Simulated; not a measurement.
# F6Ti2, PBE with spin-orbit coupling: a self-consistent calculation at fixed positions

Program: an electronic-structure code (development build), plane waves with its own PAW datasets. The cell matches entry 1540115 of the Crystallography Open Database, at 1.040 times its volume per atom.

## Input

Lengths are in Å, energies in eV and positions fractional. Keys for the starting density, mixing and convergence are left out.

```yaml
crystal:
  lattice:
    - [2.75304149, 1.58946626, 4.60786127]
    - [-2.75304149, 1.58946626, 4.60786127]
    - [0.0, -3.17894266, 4.60786127]
  atoms:
    - { symbol: F, position: [0.8103, 0.6897, 0.25] }
    - { symbol: F, position: [0.25, 0.8103, 0.6897] }
    - { symbol: F, position: [0.6897, 0.25, 0.8103] }
    - { symbol: F, position: [0.1897, 0.3103, 0.75] }
    - { symbol: F, position: [0.75, 0.1897, 0.3103] }
    - { symbol: F, position: [0.3103, 0.75, 0.1897] }
    - { symbol: Ti, position: [0.0, 0.0, 0.0], spin: 1, spin_axis: [0.0, -0.56787, 0.82312] }
    - { symbol: Ti, position: [0.5, 0.5, 0.5], spin: 1, spin_axis: [0.0, -0.56787, 0.82312] }
kpoints:
  mp_grid: { grid: [4, 4, 4], shift: [0.5, 0.5, 0.5] }
magnetization:
  noncollinear: true
  spin_orbit: true
scf:
  occupations: { method: fermi_dirac }
hamiltonian:
  pseudopotentials: { kind: paw_fr }
  xc: pbe
basis:
  ecutwfc: 420
```

## Result

- Free energy: -9859.8223 eV per cell, -1232.4778 eV per atom (its zero depends on the PAW datasets)
- Energy extrapolated to zero smearing: -9859.7384 eV per cell
- Valence electrons: 66
- k-points at the start of the run: 20
- Spin: spinor wavefunctions
- Total spin moment of the cell: about (0.0, -1.1, 1.6) μB

Electrons near each atom are the smooth valence density's integral over a sphere (radii in Å: F 0.96, Ti 1.40). The spheres may overlap, only waves up to 11 Å⁻¹ are summed, and the values aren't ionic charges. The spin moments are the program's own, under a smooth weight round each atom that overlaps its neighbours', so an atom can show some of a neighbour's spin and they needn't add up to the total.

| Atom | Electrons | Spin moment (x, y, z), μB |
|---|---|---|
| F 1 | 6.74 | 0.00, -0.05, 0.07 |
| F 2 | 6.74 | 0.00, -0.05, 0.07 |
| F 3 | 6.74 | 0.00, -0.05, 0.07 |
| F 4 | 6.74 | 0.00, -0.05, 0.07 |
| F 5 | 6.74 | 0.00, -0.05, 0.07 |
| F 6 | 6.74 | 0.00, -0.05, 0.07 |
| Ti 7 | 11.39 | 0.00, -0.47, 0.68 |
| Ti 8 | 11.39 | 0.00, -0.47, 0.68 |

Long-wave Fourier components of the smooth valence density, as its integral over the cell times exp(-iG·r), in electrons:

| h k l | d, Å | Re | Im |
|---|---|---|---|
| 0 1 1 | 3.925 | 27.4 | 0.00 |
| 1 0 1 | 3.925 | 27.4 | 0.00 |
| 1 1 0 | 3.925 | 27.4 | 0.00 |
| 1 1 2 | 2.798 | 4.55 | 0.00 |
| 1 2 1 | 2.798 | 4.55 | 0.00 |
| 2 1 1 | 2.798 | 4.55 | 0.00 |
| 0 1 -1 | 2.753 | 1.63 | 0.00 |
| 1 0 -1 | 2.753 | 1.63 | 0.00 |
| 1 -1 0 | 2.753 | 1.63 | 0.00 |
| 1 0 2 | 2.363 | -13.3 | 0.00 |
| 0 1 2 | 2.363 | 13.3 | 0.00 |
| 0 2 1 | 2.363 | -13.3 | 0.00 |
| 2 0 1 | 2.363 | 13.3 | 0.00 |
| 1 2 0 | 2.363 | 13.3 | 0.00 |

This state isn't known to be the ground state.
